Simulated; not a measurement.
# RuAs4, RPBE with spin-orbit coupling: a self-consistent calculation at fixed positions

Program: an electronic-structure code (development build), plane waves with its own PAW datasets. The cell is a crystal's, with a point defect. It was generated, and needn't be a real material.

## Input

Lengths are in Å, energies in eV and positions fractional. Keys for the starting density, mixing and convergence are left out.

```yaml
crystal:
  lattice:
    - [5.32507, -0.027525, 0.031555]
    - [-0.031357, 6.235242, -0.063791]
    - [0.017257, -0.030624, 3.034167]
  atoms:
    - { symbol: Ru, position: [0.997815, 0.004133, 0.967514], spin: 2, spin_axis: [0.00569, -0.01009, 0.99993] }
    - { symbol: As, position: [0.192914, 0.366013, 0.949858] }
    - { symbol: As, position: [0.840196, 0.648999, 0.030651] }
    - { symbol: As, position: [0.647487, 0.133605, 0.546121] }
    - { symbol: As, position: [0.320379, 0.858434, 0.520633] }
kpoints:
  mp_grid: { grid: [4, 3, 6], shift: [0.0, 0.0, 0.0] }
magnetization:
  noncollinear: true
  spin_orbit: true
scf:
  occupations: { method: fermi_dirac }
hamiltonian:
  pseudopotentials: { kind: paw_fr }
  xc: rpbe
basis:
  ecutwfc: 420
```

## Result

- Free energy: -25335.1281 eV per cell, -5067.0256 eV per atom (its zero depends on the PAW datasets)
- Energy extrapolated to zero smearing: -25335.0689 eV per cell
- Valence electrons: 76
- k-points at the start of the run: 72
- Spin: spinor wavefunctions, with every site's spin moment under 0.01 μB

Electrons near each atom are the smooth valence density's integral over a sphere (radii in Å: Ru 1.40, As 1.40). The spheres may overlap, only waves up to 11 Å⁻¹ are summed, and the values aren't ionic charges.

| Atom | Electrons |
|---|---|
| Ru 1 | 15.45 |
| As 2 | 13.85 |
| As 3 | 13.93 |
| As 4 | 14.06 |
| As 5 | 14.16 |

Long-wave Fourier components of the smooth valence density, as its integral over the cell times exp(-iG·r), in electrons:

| h k l | d, Å | Re | Im |
|---|---|---|---|
| 0 1 0 | 6.234 | 14.6 | 0.87 |
| 1 0 0 | 5.325 | 11.6 | -2.36 |
| 1 -1 0 | 4.069 | -1.39 | -1.85 |
| 1 1 0 | 4.029 | -3.30 | 4.21 |
| 0 2 0 | 3.117 | 2.58 | -0.26 |
| 0 0 1 | 3.034 | 9.33 | 7.39 |
| 0 1 -1 | 2.750 | -19.4 | -3.54 |
| 0 1 1 | 2.706 | -9.86 | 3.49 |
| 1 -2 0 | 2.702 | -23.4 | -0.01 |
| 1 2 0 | 2.678 | 39.5 | -0.56 |
| 2 0 0 | 2.662 | -10.6 | 0.83 |
| 1 0 1 | 2.649 | 28.6 | 0.48 |
| 1 0 -1 | 2.623 | 22.2 | 1.01 |
| 1 -1 1 | 2.458 | 27.2 | -0.35 |

This state isn't known to be the ground state.
